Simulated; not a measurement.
# NaO2Cr, a composed functional: a self-consistent calculation at fixed positions

Program: an electronic-structure code (development build), plane waves with its own PAW datasets. The cell is a known structure type with other elements put in, then strained and with its atoms displaced. It was generated, and needn't be a real material.

## Input

Lengths are in Å, energies in eV and positions fractional. Keys for the starting density, mixing and convergence are left out.

```yaml
crystal:
  lattice:
    - [2.721675, -0.024625, -0.021793]
    - [-1.382163, 2.378599, -0.010334]
    - [-1.410641, 0.753047, 5.353869]
  atoms:
    - { symbol: Na, position: [0.034903, 0.034009, 0.011101] }
    - { symbol: O, position: [0.269519, 0.838605, 0.660219] }
    - { symbol: O, position: [0.796493, 0.274757, 0.32053] }
    - { symbol: Cr, position: [0.46832, 0.447383, 0.492519] }
kpoints:
  mp_grid: { grid: [5, 5, 2], shift: [0, 0, 0] }
magnetization:
  spin_polarized: false
scf:
  occupations: { method: gaussian, width: 0.1262 }
hamiltonian:
  pseudopotentials: { kind: paw }
  xc: { preset: r2scan0, exx: 0.085 }
basis:
  ecutwfc: 500
```

## Result

The hybrid ran on the mesh above. Its free energy and density were then corrected to a 8×8×4 mesh, by adding the change that an r2SCAN run showed between the two meshes.

- Free energy: -6006.0124 eV per cell, -1501.5031 eV per atom (its zero depends on the PAW datasets)
- Valence electrons: 35
- k-points at the start of the run: 26
- Spin: not polarised

Electrons near each atom are the smooth valence density's integral over a sphere (radii in Å: Na 1.40, O 0.95, Cr 1.40). The spheres may overlap, only waves up to 11 Å⁻¹ are summed, and the values aren't ionic charges.

| Atom | Electrons |
|---|---|
| Na 1 | 8.62 |
| O 2 | 6.06 |
| O 3 | 6.04 |
| Cr 4 | 16.74 |

Long-wave Fourier components of the smooth valence density, as its integral over the cell times exp(-iG·r), in electrons:

| h k l | d, Å | Re | Im |
|---|---|---|---|
| 0 0 1 | 5.349 | -9.50 | -1.46 |
| 0 0 2 | 2.674 | 10.3 | -0.62 |
| 1 -1 -1 | 2.354 | -0.17 | 1.90 |
| 0 1 0 | 2.347 | -0.24 | -4.36 |
| 1 0 0 | 2.308 | -1.23 | -2.92 |
| 1 -1 0 | 2.276 | 6.51 | -2.09 |
| 1 0 -1 | 2.261 | 6.89 | 2.05 |
| 0 1 1 | 2.258 | 6.04 | 3.19 |
| 0 1 -1 | 2.054 | 16.5 | -0.83 |
| 1 -1 -2 | 2.050 | 16.8 | -0.66 |
| 1 0 1 | 2.002 | 16.7 | -0.65 |
| 1 0 -2 | 1.912 | 3.17 | -2.61 |
| 1 -1 1 | 1.906 | 2.79 | 1.03 |
| 0 1 2 | 1.888 | 3.07 | -5.33 |

This state isn't known to be the ground state.
